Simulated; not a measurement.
# N4H8MnCl2, PBEsol: a self-consistent calculation at fixed positions

Program: an electronic-structure code (development build), plane waves with its own PAW datasets. The cell is a slab in vacuum. It was generated, and needn't be a real material.

## Input

Lengths are in Å, energies in eV and positions fractional. Keys for the starting density, mixing and convergence are left out.

```yaml
crystal:
  lattice:
    - [5.877059, 0.0, 0.0]
    - [-0.868178, -6.080008, 0.0]
    - [0.0, 0.0, 19.96571585]
  atoms:
    - { symbol: "N", position: [0.662158, 0.949149, 0.55680227] }
    - { symbol: "N", position: [0.764934, 0.839979, 0.51128664] }
    - { symbol: "N", position: [0.195898, 0.212524, 0.51568024] }
    - { symbol: "N", position: [0.065362, 0.340895, 0.55761401] }
    - { symbol: H, position: [0.607577, 0.061526, 0.52787186] }
    - { symbol: H, position: [0.924306, 0.76755, 0.53880715] }
    - { symbol: H, position: [0.245101, 0.110365, 0.54359242] }
    - { symbol: H, position: [0.957378, 0.419652, 0.52860939] }
    - { symbol: Mn, position: [0.006823, 0.017962, 0.43168622] }
    - { symbol: Cl, position: [0.699317, 0.294827, 0.42572979] }
    - { symbol: Cl, position: [0.272172, 0.736538, 0.43661927] }
    - { symbol: H, position: [0.516008, 0.847818, 0.57427021] }
    - { symbol: H, position: [0.687325, 0.694793, 0.49006519] }
    - { symbol: H, position: [0.335079, 0.362376, 0.49200034] }
    - { symbol: H, position: [0.18166, 0.498195, 0.56349108] }
kpoints:
  mp_grid: { grid: [3, 3, 1], shift: [0.5, 0.5, 0.0] }
magnetization:
  spin_polarized: false
scf:
  occupations: { method: gaussian, width: 0.0759 }
  lower_state_search: "off"
hamiltonian:
  pseudopotentials: { kind: paw }
  xc: pbesol
efield:
  axis: 3
  dipole_correction: true
basis:
  ecutwfc: 420
```

## Result

- Free energy: -7627.0986 eV per cell, -508.4732 eV per atom (its zero depends on the PAW datasets)
- Energy extrapolated to zero smearing: -7627.0635 eV per cell
- Valence electrons: 57
- k-points at the start of the run: 5
- Spin: not polarised

Electrons near each atom are the smooth valence density's integral over a sphere (radii in Å: N 1.02, H 0.66, Mn 1.40, Cl 1.28). The spheres may overlap, only waves up to 11 Å⁻¹ are summed, and the values aren't ionic charges.

| Atom | Electrons |
|---|---|
| N 1 | 5.70 |
| N 2 | 5.50 |
| N 3 | 5.38 |
| N 4 | 5.36 |
| H 5 | 1.02 |
| H 6 | 0.69 |
| H 7 | 1.17 |
| H 8 | 0.94 |
| Mn 9 | 13.92 |
| Cl 10 | 6.12 |
| Cl 11 | 6.13 |
| H 12 | 0.91 |
| H 13 | 0.92 |
| H 14 | 0.63 |
| H 15 | 0.83 |

Long-wave Fourier components of the smooth valence density, as its integral over the cell times exp(-iG·r), in electrons:

| h k l | d, Å | Re | Im |
|---|---|---|---|
| 0 0 1 | 19.966 | -52.7 | -6.11 |
| 0 0 2 | 9.983 | 41.1 | 10.2 |
| 0 0 3 | 6.655 | -25.2 | -11.1 |
| 0 1 0 | 6.080 | 16.1 | -4.10 |
| 1 0 0 | 5.818 | 14.1 | 1.35 |
| 0 1 1 | 5.816 | -14.8 | 0.26 |
| 0 1 -1 | 5.816 | -14.9 | 7.00 |
| 1 0 1 | 5.586 | -13.3 | -4.46 |
| 1 0 -1 | 5.586 | -12.5 | 2.17 |
| 0 1 2 | 5.193 | 11.3 | 3.61 |
| 0 1 -2 | 5.193 | 11.8 | -8.40 |
| 1 0 2 | 5.027 | 10.7 | 6.56 |
| 1 0 -2 | 5.027 | 8.99 | -5.27 |
| 0 0 4 | 4.991 | 8.92 | 8.69 |

This state isn't known to be the ground state.
